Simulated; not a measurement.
# MnO4H4, PBE: a self-consistent calculation at fixed positions

Program: an electronic-structure code (development build), plane waves with its own PAW datasets. The system is an isolated atom, molecule or cluster in a periodic box.

## Input

Lengths are in Å, energies in eV and positions fractional. Keys for the starting density, mixing and convergence are left out.

```yaml
crystal:
  lattice:
    - [14.776878, 0.0, 0.0]
    - [0.0, 16.123635, 0.0]
    - [0.0, 0.0, 15.18601]
  atoms:
    - { symbol: Mn, position: [0.545103104, 0.500621591, 0.543331395], spin: 4.5 }
    - { symbol: O, position: [0.582550834, 0.459244222, 0.419354746] }
    - { symbol: H, position: [0.532131407, 0.45366371, 0.376197548] }
    - { symbol: O, position: [0.613386554, 0.594647731, 0.573971055] }
    - { symbol: H, position: [0.605235158, 0.645679174, 0.530849108] }
    - { symbol: O, position: [0.569095349, 0.405544313, 0.623802452] }
    - { symbol: H, position: [0.542714727, 0.354320826, 0.615883036] }
    - { symbol: O, position: [0.414799585, 0.520312876, 0.551046845] }
    - { symbol: H, position: [0.386613446, 0.517495627, 0.487130053] }
kpoints:
  mp_grid: { grid: [1, 1, 1], shift: [0.0, 0.0, 0.0] }
magnetization:
  spin_polarized: true
scf:
  occupations: { method: fermi_dirac, width: 0.0207 }
hamiltonian:
  pseudopotentials: { kind: paw }
  xc: pbe
basis:
  ecutwfc: 420
```

## Result

- Free energy: -6228.6626 eV per cell, -692.0736 eV per atom (its zero depends on the PAW datasets)
- Energy extrapolated to zero smearing: -6228.6625 eV per cell
- Valence electrons: 43
- k-points at the start of the run: 1
- Spin: collinear
- Total spin moment of the cell: about 3.0 μB

Electrons near each atom are the smooth valence density's integral over a sphere (radii in Å: Mn 1.40, O 0.95, H 0.66). The spheres may overlap, only waves up to 11 Å⁻¹ are summed, and the values aren't ionic charges. The spin moments are the program's own, from other spheres that don't overlap.

| Atom | Electrons | Spin moment, μB |
|---|---|---|
| Mn 1 | 14.51 | 2.65 |
| O 2 | 5.66 | -0.03 |
| H 3 | 0.98 | 0.00 |
| O 4 | 5.67 | -0.01 |
| H 5 | 0.84 | 0.01 |
| O 6 | 5.77 | 0.00 |
| H 7 | 1.17 | 0.00 |
| O 8 | 5.64 | -0.02 |
| H 9 | 0.85 | 0.01 |

Long-wave Fourier components of the smooth valence density, as its integral over the cell times exp(-iG·r), in electrons:

| h k l | d, Å | Re | Im |
|---|---|---|---|
| 0 1 0 | 16.124 | -39.4 | -0.91 |
| 0 0 1 | 15.186 | -37.8 | 10.0 |
| 1 0 0 | 14.777 | -37.5 | 10.9 |
| 0 1 1 | 11.055 | 34.8 | -8.62 |
| 0 1 -1 | 11.055 | 34.8 | 8.44 |
| 1 1 0 | 10.894 | 34.8 | -7.91 |
| 1 -1 0 | 10.894 | 34.2 | -10.8 |
| 1 0 1 | 10.591 | 30.7 | -17.9 |
| 1 0 -1 | 10.591 | 35.3 | -0.38 |
| 1 1 1 | 8.852 | -29.1 | 14.5 |
| 1 1 -1 | 8.852 | -31.8 | 0.10 |
| 1 -1 1 | 8.852 | -28.7 | 16.0 |
| 1 -1 -1 | 8.852 | -32.5 | 0.55 |
| 0 2 0 | 8.062 | 30.2 | 1.63 |

This state isn't known to be the ground state.
